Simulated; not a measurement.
# P8Zn4, a composed functional: a self-consistent calculation at fixed positions

Program: an electronic-structure code (development build), plane waves with its own PAW datasets. The cell is a known structure type with other elements put in, at an estimated volume. It was generated, and needn't be a real material.

## Input

Lengths are in Å, energies in eV and positions fractional. Keys for the starting density, mixing and convergence are left out.

```yaml
crystal:
  lattice:
    - [5.861308, 0.0, 0.0]
    - [0.0, 5.861308, 0.0]
    - [0.0, 0.0, 6.01465]
  atoms:
    - { symbol: P, position: [0.199, 0.199, 0.622] }
    - { symbol: P, position: [0.199, 0.801, 0.378] }
    - { symbol: P, position: [0.801, 0.801, 0.622] }
    - { symbol: P, position: [0.801, 0.199, 0.378] }
    - { symbol: Zn, position: [0.0, 0.0, 0.0] }
    - { symbol: Zn, position: [0.5, 0.0, 0.5] }
    - { symbol: Zn, position: [0.0, 0.5, 0.5] }
    - { symbol: Zn, position: [0.5, 0.5, 0.0] }
    - { symbol: P, position: [0.295, 0.295, 0.28] }
    - { symbol: P, position: [0.295, 0.705, 0.72] }
    - { symbol: P, position: [0.705, 0.705, 0.28] }
    - { symbol: P, position: [0.705, 0.295, 0.72] }
kpoints:
  mp_grid: { grid: [3, 3, 3], shift: [0.0, 0.0, 0.5] }
magnetization:
  spin_polarized: false
scf:
  occupations: { method: fermi_dirac, width: 0.0201 }
  lower_state_search: "off"
hamiltonian:
  pseudopotentials: { kind: paw }
  xc: { exchange: { pbe: 0.38, b88: 0.62 }, correlation: lyp }
basis:
  ecutwfc: 420
```

## Result

- Free energy: -19357.2429 eV per cell, -1613.1036 eV per atom (its zero depends on the PAW datasets)
- Energy extrapolated to zero smearing: -19357.2345 eV per cell
- Valence electrons: 88
- k-points at the start of the run: 6
- Spin: not polarised

Electrons near each atom are the smooth valence density's integral over a sphere (radii in Å: P 1.39, Zn 1.40). The spheres may overlap, only waves up to 11 Å⁻¹ are summed, and the values aren't ionic charges.

| Atom | Electrons |
|---|---|
| P 1 | 4.74 |
| P 2 | 4.74 |
| P 3 | 4.74 |
| P 4 | 4.74 |
| Zn 5 | 10.99 |
| Zn 6 | 12.30 |
| Zn 7 | 12.30 |
| Zn 8 | 11.44 |
| P 9 | 4.59 |
| P 10 | 4.59 |
| P 11 | 4.59 |
| P 12 | 4.59 |

Long-wave Fourier components of the smooth valence density, as its integral over the cell times exp(-iG·r), in electrons:

| h k l | d, Å | Re | Im |
|---|---|---|---|
| 0 0 1 | 6.015 | -14.0 | 0.00 |
| 0 1 0 | 5.861 | 0.53 | 0.00 |
| 1 0 0 | 5.861 | 0.53 | 0.00 |
| 0 1 1 | 4.198 | -2.03 | 0.00 |
| 0 1 -1 | 4.198 | -2.03 | 0.00 |
| 1 0 1 | 4.198 | -2.03 | 0.00 |
| 1 0 -1 | 4.198 | -2.03 | 0.00 |
| 1 1 0 | 4.145 | 2.07 | 0.00 |
| 1 -1 0 | 4.145 | 2.07 | 0.00 |
| 1 1 1 | 3.413 | 35.1 | 2.59 |
| 1 1 -1 | 3.413 | 35.1 | -2.59 |
| 1 -1 1 | 3.413 | 35.1 | -2.59 |
| 1 -1 -1 | 3.413 | 35.1 | 2.59 |
| 0 0 2 | 3.007 | 27.2 | 0.00 |

This state isn't known to be the ground state.
